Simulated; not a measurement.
# Be5Au, a composed functional: a self-consistent calculation at fixed positions

Program: an electronic-structure code (development build), plane waves with its own PAW datasets. The cell is strained, with displaced atoms. It was generated, and needn't be a real material.

## Input

Lengths are in Å, energies in eV and positions fractional. Keys for the starting density, mixing and convergence are left out.

```yaml
crystal:
  lattice:
    - [0.085819, 3.16488, 3.066876]
    - [3.042846, 0.098965, 3.053729]
    - [3.032561, 3.141449, 0.10925]
  atoms:
    - { symbol: Be, position: [0.597581, 0.679721, 0.647183] }
    - { symbol: Be, position: [0.146736, 0.610541, 0.558158] }
    - { symbol: Be, position: [0.601299, 0.594017, 0.159267] }
    - { symbol: Be, position: [0.598406, 0.124046, 0.650423] }
    - { symbol: Au, position: [0.009859, 0.963281, 0.018997] }
    - { symbol: Be, position: [0.169823, 0.266981, 0.292672] }
kpoints:
  mp_grid: { grid: [5, 5, 5], shift: [0.5, 0.5, 0.5] }
magnetization:
  spin_polarized: false
scf:
  occupations: { method: gaussian, width: 0.0299 }
  lower_state_search: "off"
hamiltonian:
  pseudopotentials: { kind: paw }
  xc: { exchange: { pbe: 0.82, slater: 0.18 }, correlation: pbe }
basis:
  ecutwfc: 420
```

## Result

- Free energy: -13537.7202 eV per cell, -2256.2867 eV per atom (its zero depends on the PAW datasets)
- Energy extrapolated to zero smearing: -13537.7196 eV per cell
- Valence electrons: 29
- k-points at the start of the run: 63
- Spin: not polarised

Electrons near each atom are the smooth valence density's integral over a sphere (radii in Å: Be 1.31, Au 1.40). The spheres may overlap, only waves up to 11 Å⁻¹ are summed, and the values aren't ionic charges.

| Atom | Electrons |
|---|---|
| Be 1 | 2.58 |
| Be 2 | 2.63 |
| Be 3 | 2.54 |
| Be 4 | 2.50 |
| Au 5 | 18.24 |
| Be 6 | 1.98 |

Long-wave Fourier components of the smooth valence density, as its integral over the cell times exp(-iG·r), in electrons:

| h k l | d, Å | Re | Im |
|---|---|---|---|
| 1 1 1 | 3.616 | 12.5 | -0.39 |
| 1 0 0 | 3.481 | 11.8 | -0.67 |
| 0 1 0 | 3.465 | 11.5 | 3.45 |
| 0 0 1 | 3.446 | 11.3 | -1.35 |
| 1 0 1 | 3.101 | 11.1 | -2.33 |
| 1 1 0 | 3.003 | 11.0 | 1.79 |
| 0 1 1 | 2.993 | 11.2 | 1.71 |
| 2 1 1 | 2.201 | 8.27 | 0.11 |
| 1 1 2 | 2.180 | 8.15 | -0.32 |
| 1 2 1 | 2.154 | 7.75 | 2.44 |
| 1 -1 0 | 2.128 | 7.48 | -2.08 |
| 0 1 -1 | 2.116 | 7.35 | 2.48 |
| 1 0 -1 | 2.087 | 7.63 | 0.58 |
| 2 1 2 | 1.898 | 6.24 | -0.85 |

This state isn't known to be the ground state.
